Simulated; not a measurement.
# BaVN3, PBE0: a self-consistent calculation at fixed positions

Program: an electronic-structure code (development build), plane waves with its own PAW datasets. The cell is a known structure type with other elements put in, at an estimated volume. It was generated, and needn't be a real material.

## Input

Lengths are in Å, energies in eV and positions fractional. Keys for the starting density, mixing and convergence are left out.

```yaml
crystal:
  lattice:
    - [3.99894245, 0.0, 0.0]
    - [0.01095746, 3.99892257, 0.0]
    - [0.01095746, 0.01092763, 3.99891262]
  atoms:
    - { symbol: Ba, position: [0.0, 0.0, 0.0] }
    - { symbol: V, position: [0.4847, 0.4847, 0.4847], spin: 2.0 }
    - { symbol: "N", position: [0.5088, 0.5088, 0.0183] }
    - { symbol: "N", position: [0.0183, 0.5088, 0.5088] }
    - { symbol: "N", position: [0.5088, 0.0183, 0.5088] }
kpoints:
  mp_grid: { grid: [5, 5, 5], shift: [0, 0, 0] }
magnetization:
  spin_polarized: true
scf:
  occupations: { method: gaussian, width: 0.0208 }
hamiltonian:
  pseudopotentials: { kind: paw }
  xc: pbe0
basis:
  ecutwfc: 420
```

## Result

- Free energy: -10017.3048 eV per cell, -2003.4610 eV per atom (its zero depends on the PAW datasets)
- Energy extrapolated to zero smearing: -10017.3048 eV per cell
- Valence electrons: 38
- k-points at the start of the run: 19
- Spin: collinear
- Total spin moment of the cell: about -2.0 μB

Electrons near each atom are the smooth valence density's integral over a sphere (radii in Å: Ba 1.40, V 1.40, N 1.02). The spheres may overlap, only waves up to 11 Å⁻¹ are summed, and the values aren't ionic charges. The spin moments are the program's own, from other spheres that don't overlap.

| Atom | Electrons | Spin moment, μB |
|---|---|---|
| Ba 1 | 7.48 | -0.05 |
| V 2 | 13.35 | 0.66 |
| N 3 | 4.76 | -0.74 |
| N 4 | 4.75 | -0.76 |
| N 5 | 4.76 | -0.74 |

Long-wave Fourier components of the smooth valence density, as its integral over the cell times exp(-iG·r), in electrons:

| h k l | d, Å | Re | Im |
|---|---|---|---|
| 0 0 1 | 3.999 | -8.51 | -0.98 |
| 0 1 0 | 3.999 | -8.51 | -0.98 |
| 1 0 0 | 3.999 | -8.54 | -0.98 |
| 0 1 1 | 2.832 | 7.62 | 2.31 |
| 1 0 1 | 2.832 | 7.61 | 2.30 |
| 1 1 0 | 2.832 | 7.60 | 2.30 |
| 0 1 -1 | 2.824 | 7.70 | 0.00 |
| 1 0 -1 | 2.824 | 7.69 | 0.00 |
| 1 -1 0 | 2.824 | 7.69 | 0.00 |
| 1 1 1 | 2.315 | 3.04 | -3.69 |
| 1 -1 -1 | 2.307 | 2.90 | 1.24 |
| 1 1 -1 | 2.307 | 2.89 | -1.23 |
| 1 -1 1 | 2.307 | 2.90 | -1.23 |
| 0 0 2 | 2.000 | 12.4 | 0.13 |

This state isn't known to be the ground state. A hybrid can settle in a wrong state on a partly filled d or f shell, so these values are doubtful.
